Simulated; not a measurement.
# NaNbO3, PBE: a self-consistent calculation at fixed positions

Program: an electronic-structure code (development build), plane waves with its own PAW datasets. The cell is strained, with displaced atoms. It was generated, and needn't be a real material.

## Input

Lengths are in Å, energies in eV and positions fractional. Keys for the starting density, mixing and convergence are left out.

```yaml
crystal:
  lattice:
    - [3.862123, -0.063009, 0.025491]
    - [-0.063009, 4.005535, 0.069278]
    - [0.025491, 0.069278, 3.980773]
  atoms:
    - { symbol: Na, position: [0.029356, 0.998418, 0.985452] }
    - { symbol: Nb, position: [0.481789, 0.516524, 0.511197] }
    - { symbol: O, position: [0.419592, 0.512739, 0.955076] }
    - { symbol: O, position: [0.002827, 0.520545, 0.487641] }
    - { symbol: O, position: [0.529916, 0.962095, 0.480918] }
kpoints:
  mp_grid: { grid: [5, 5, 5], shift: [0.0, 0.0, 0.5] }
magnetization:
  spin_polarized: false
scf:
  occupations: { method: fermi_dirac }
  lower_state_search: "off"
hamiltonian:
  pseudopotentials: { kind: paw }
  xc: pbe
basis:
  ecutwfc: 420
```

## Result

- Free energy: -7745.2147 eV per cell, -1549.0429 eV per atom (its zero depends on the PAW datasets)
- Energy extrapolated to zero smearing: -7745.2147 eV per cell
- Valence electrons: 40
- k-points at the start of the run: 63
- Spin: not polarised

Electrons near each atom are the smooth valence density's integral over a sphere (radii in Å: Na 1.40, Nb 1.40, O 0.95). The spheres may overlap, only waves up to 11 Å⁻¹ are summed, and the values aren't ionic charges.

| Atom | Electrons |
|---|---|
| Na 1 | 8.24 |
| Nb 2 | 12.70 |
| O 3 | 5.83 |
| O 4 | 5.83 |
| O 5 | 5.81 |

Long-wave Fourier components of the smooth valence density, as the integral over the cell of the density times exp(-iG·r), in electrons:

| h k l | d, Å | Re | Im |
|---|---|---|---|
| 0 1 0 | 4.002 | -6.43 | 3.32 |
| 0 0 1 | 3.979 | -6.52 | 1.71 |
| 1 0 0 | 3.860 | -5.47 | -3.93 |
| 0 1 1 | 2.872 | 8.70 | -3.18 |
| 1 -1 0 | 2.825 | 7.75 | 3.86 |
| 1 0 1 | 2.790 | 9.49 | -3.99 |
| 0 1 -1 | 2.773 | 8.42 | -0.58 |
| 1 0 -1 | 2.752 | 7.72 | -2.42 |
| 1 1 0 | 2.735 | 7.68 | 1.09 |
| 1 -1 -1 | 2.319 | 11.3 | -3.82 |
| 1 1 1 | 2.290 | 11.0 | 2.55 |
| 1 -1 1 | 2.288 | 10.4 | 1.02 |
| 1 1 -1 | 2.219 | 11.3 | -2.40 |
| 0 2 0 | 2.001 | 17.7 | -0.48 |

This state isn't known to be the ground state.
